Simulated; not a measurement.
# Cr4O6, a composed functional: a self-consistent calculation at fixed positions

Program: an electronic-structure code (development build), plane waves with its own PAW datasets. The cell is strained, with displaced atoms. It was generated, and needn't be a real material.

## Input

Lengths are in Å, energies in eV and positions fractional. Keys for the starting density, mixing and convergence are left out.

```yaml
crystal:
  lattice:
    - [5.26665997, -0.0191813, 0.00991297]
    - [3.0051158, 4.34690625, 0.05592994]
    - [3.02266251, 1.62426626, 4.07894277]
  atoms:
    - { symbol: Cr, position: [0.10264535, 0.09828064, 0.09542449] }
    - { symbol: Cr, position: [0.38039349, 0.41592441, 0.39964457] }
    - { symbol: Cr, position: [0.90191043, 0.89435628, 0.8963548] }
    - { symbol: Cr, position: [0.59511809, 0.60093305, 0.60240278] }
    - { symbol: O, position: [0.69798878, 0.8109015, 0.24411953] }
    - { symbol: O, position: [0.25817681, 0.68890817, 0.80303535] }
    - { symbol: O, position: [0.80697469, 0.25292906, 0.70039757] }
    - { symbol: O, position: [0.30222486, 0.20298451, 0.73561523] }
    - { symbol: O, position: [0.75199294, 0.30016082, 0.194239] }
    - { symbol: O, position: [0.20100091, 0.7537823, 0.29951812] }
kpoints:
  mp_grid: { grid: [3, 3, 3], shift: [0, 0, 0] }
magnetization:
  spin_polarized: false
scf:
  occupations: { method: methfessel_paxton, width: 0.1177 }
hamiltonian:
  pseudopotentials: { kind: paw }
  xc: { exchange: pbe, correlation: pbe, exx: { coeff: 0.309 } }
basis:
  ecutwfc: 420
```

## Result

The hybrid ran on the mesh above. Its free energy and density were then corrected to a 5×5×5 mesh, by adding the change that a PBE run showed between the two meshes.

- Free energy: -16876.5854 eV per cell, -1687.6585 eV per atom (its zero depends on the PAW datasets)
- Valence electrons: 92
- k-points at the start of the run: 14
- Spin: not polarised

Electrons near each atom are the smooth valence density's integral over a sphere (radii in Å: Cr 1.40, O 0.95). The spheres may overlap, only waves up to 11 Å⁻¹ are summed, and the values aren't ionic charges.

| Atom | Electrons |
|---|---|
| Cr 1 | 18.95 |
| Cr 2 | 19.22 |
| Cr 3 | 18.80 |
| Cr 4 | 19.10 |
| O 5 | 6.56 |
| O 6 | 6.67 |
| O 7 | 6.59 |
| O 8 | 6.67 |
| O 9 | 6.41 |
| O 10 | 6.92 |

Long-wave Fourier components of the smooth valence density, as its integral over the cell times exp(-iG·r), in electrons:

| h k l | d, Å | Re | Im |
|---|---|---|---|
| 1 1 1 | 4.473 | 0.65 | -0.13 |
| 1 0 0 | 4.059 | 0.49 | -1.58 |
| 0 0 1 | 4.054 | 0.17 | 0.58 |
| 0 1 0 | 4.025 | -0.80 | 1.06 |
| 0 1 1 | 3.637 | 22.3 | -0.57 |
| 1 0 1 | 3.573 | 20.5 | 1.04 |
| 1 1 0 | 3.551 | 21.3 | 0.21 |
| 1 1 2 | 2.651 | -35.2 | -0.06 |
| 1 2 1 | 2.626 | -34.3 | -0.97 |
| 2 1 1 | 2.619 | -35.2 | -1.36 |
| 1 0 -1 | 2.464 | 24.4 | 1.33 |
| 1 -1 0 | 2.458 | 24.2 | 2.28 |
| 0 1 -1 | 2.429 | 23.8 | 0.32 |
| 1 2 2 | 2.292 | 0.73 | -1.65 |

This state isn't known to be the ground state.
